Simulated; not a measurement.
# Ru6Se4Pb4, r2SCAN: a self-consistent calculation at fixed positions

Program: an electronic-structure code (development build), plane waves with its own PAW datasets. The cell is a slab in vacuum. It was generated, and needn't be a real material.

## Input

Lengths are in Å, energies in eV and positions fractional. Keys for the starting density, mixing and convergence are left out.

```yaml
crystal:
  lattice:
    - [5.746355, 0.0, 0.0]
    - [-0.041004, 5.885262, 0.0]
    - [0.0, 0.0, 23.43471132]
  atoms:
    - { symbol: Ru, position: [0.634052, 0.164525, 0.45181091] }
    - { symbol: Ru, position: [0.131672, 0.692589, 0.62913836] }
    - { symbol: Ru, position: [0.137652, 0.165104, 0.45093009] }
    - { symbol: Ru, position: [0.631343, 0.679137, 0.62867591] }
    - { symbol: Ru, position: [0.894187, 0.390635, 0.36270982] }
    - { symbol: Ru, position: [0.380158, 0.92116, 0.53862552] }
    - { symbol: Se, position: [0.878245, 0.464855, 0.46346905] }
    - { symbol: Se, position: [0.390811, 0.016239, 0.63729018] }
    - { symbol: Se, position: [0.387106, 0.848937, 0.43869084] }
    - { symbol: Se, position: [0.88441, 0.384898, 0.61831357] }
    - { symbol: Pb, position: [0.387457, 0.390218, 0.36366049] }
    - { symbol: Pb, position: [0.888475, 0.93444, 0.5376335] }
    - { symbol: Pb, position: [0.89032, 0.900264, 0.3627756] }
    - { symbol: Pb, position: [0.376216, 0.420727, 0.54069501] }
kpoints:
  mp_grid: { grid: [3, 3, 1], shift: [0.5, 0.0, 0.0] }
magnetization:
  spin_polarized: false
scf:
  occupations: { method: fermi_dirac }
  lower_state_search: "off"
hamiltonian:
  pseudopotentials: { kind: paw }
  xc: r2scan
efield:
  axis: 3
  dipole_correction: true
  amplitude: 0.103
basis:
  ecutwfc: 500
```

## Result

- Free energy: -104935.4901 eV per cell, -7495.3921 eV per atom (its zero depends on the PAW datasets)
- Energy extrapolated to zero smearing: -104935.2336 eV per cell
- Valence electrons: 216
- k-points at the start of the run: 5
- Spin: not polarised

Electrons near each atom are the smooth valence density's integral over a sphere (radii in Å: Ru 1.40, Se 1.40, Pb 1.40). The spheres may overlap, only waves up to 11 Å⁻¹ are summed, and the values aren't ionic charges.

| Atom | Electrons |
|---|---|
| Ru 1 | 15.42 |
| Ru 2 | 15.11 |
| Ru 3 | 15.37 |
| Ru 4 | 15.11 |
| Ru 5 | 15.03 |
| Ru 6 | 15.28 |
| Se 7 | 15.48 |
| Se 8 | 15.27 |
| Se 9 | 15.42 |
| Se 10 | 15.29 |
| Pb 11 | 12.03 |
| Pb 12 | 12.05 |
| Pb 13 | 11.95 |
| Pb 14 | 11.97 |

Long-wave Fourier components of the smooth valence density, as its integral over the cell times exp(-iG·r), in electrons:

| h k l | d, Å | Re | Im |
|---|---|---|---|
| 0 0 1 | 23.435 | -175 | 4.21 |
| 0 0 2 | 11.717 | 78.5 | -4.37 |
| 0 0 3 | 7.812 | 12.9 | -2.24 |
| 0 1 0 | 5.885 | 3.55 | -4.60 |
| 0 0 4 | 5.859 | -51.4 | 14.7 |
| 1 0 0 | 5.746 | 0.36 | -0.94 |
| 0 1 1 | 5.708 | -29.7 | 8.13 |
| 0 1 -1 | 5.708 | 15.6 | 3.81 |
| 1 0 1 | 5.581 | 9.66 | -7.75 |
| 1 0 -1 | 5.581 | -6.37 | 12.6 |
| 0 1 2 | 5.259 | 47.1 | -9.55 |
| 0 1 -2 | 5.259 | -17.4 | -8.40 |
| 1 0 2 | 5.159 | -16.1 | 6.78 |
| 1 0 -2 | 5.159 | 4.00 | -18.0 |

This state isn't known to be the ground state.
